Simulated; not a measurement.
# Au4Yb4Mg4, PBE: a self-consistent calculation at fixed positions

Program: an electronic-structure code (development build), plane waves with its own PAW datasets. The cell matches entry 1510232 of the Crystallography Open Database, at 1.048 times its volume per atom.

## Input

Lengths are in Å, energies in eV and positions fractional. Keys for the starting density, mixing and convergence are left out.

```yaml
crystal:
  lattice:
    - [7.499158, 0.0, 0.0]
    - [0.0, 4.430028, 0.0]
    - [0.0, 0.0, 8.78084]
  atoms:
    - { symbol: Au, position: [0.2653, 0.25, 0.37258] }
    - { symbol: Au, position: [0.2347, 0.75, 0.87258] }
    - { symbol: Au, position: [0.7653, 0.25, 0.12742] }
    - { symbol: Au, position: [0.7347, 0.75, 0.62742] }
    - { symbol: Yb, position: [0.03405, 0.25, 0.67447] }
    - { symbol: Yb, position: [0.46595, 0.75, 0.17447] }
    - { symbol: Yb, position: [0.53405, 0.25, 0.82553] }
    - { symbol: Yb, position: [0.96595, 0.75, 0.32553] }
    - { symbol: Mg, position: [0.1391, 0.25, 0.0618] }
    - { symbol: Mg, position: [0.3609, 0.75, 0.5618] }
    - { symbol: Mg, position: [0.6391, 0.25, 0.4382] }
    - { symbol: Mg, position: [0.8609, 0.75, 0.9382] }
kpoints:
  mp_grid: { grid: [3, 4, 2], shift: [0.0, 0.5, 0.0] }
magnetization:
  spin_polarized: false
scf:
  occupations: { method: fermi_dirac }
  lower_state_search: "off"
hamiltonian:
  pseudopotentials: { kind: paw }
  xc: pbe
basis:
  ecutwfc: 420
```

## Result

- Free energy: -115480.9028 eV per cell, -9623.4086 eV per atom (its zero depends on the PAW datasets)
- Energy extrapolated to zero smearing: -115480.6667 eV per cell
- Valence electrons: 212
- k-points at the start of the run: 8
- Spin: not polarised

Electrons near each atom are the smooth valence density's integral over a sphere (radii in Å: Au 1.40, Yb 1.40, Mg 1.40). The spheres may overlap, only waves up to 11 Å⁻¹ are summed, and the values aren't ionic charges.

| Atom | Electrons |
|---|---|
| Au 1 | 17.86 |
| Au 2 | 17.86 |
| Au 3 | 17.86 |
| Au 4 | 17.86 |
| Yb 5 | 21.96 |
| Yb 6 | 21.96 |
| Yb 7 | 21.96 |
| Yb 8 | 21.96 |
| Mg 9 | 8.95 |
| Mg 10 | 8.95 |
| Mg 11 | 8.95 |
| Mg 12 | 8.95 |

Long-wave Fourier components of the smooth valence density, as its integral over the cell times exp(-iG·r), in electrons:

| h k l | d, Å | Re | Im |
|---|---|---|---|
| 1 0 1 | 5.702 | -12.3 | 0.00 |
| 1 0 -1 | 5.702 | -12.3 | 0.00 |
| 0 0 2 | 4.390 | -24.0 | 0.00 |
| 0 1 1 | 3.955 | 13.9 | 0.00 |
| 0 1 -1 | 3.955 | -13.9 | 0.00 |
| 1 0 2 | 3.789 | 25.9 | 0.00 |
| 1 0 -2 | 3.789 | -25.9 | 0.00 |
| 2 0 0 | 3.750 | 7.05 | 0.00 |
| 1 1 1 | 3.498 | 22.1 | 0.00 |
| 1 1 -1 | 3.498 | 22.1 | 0.00 |
| 1 -1 1 | 3.498 | -22.1 | 0.00 |
| 1 -1 -1 | 3.498 | -22.1 | 0.00 |
| 2 0 1 | 3.448 | 22.1 | 0.00 |
| 2 0 -1 | 3.448 | -22.1 | 0.00 |

This state isn't known to be the ground state.
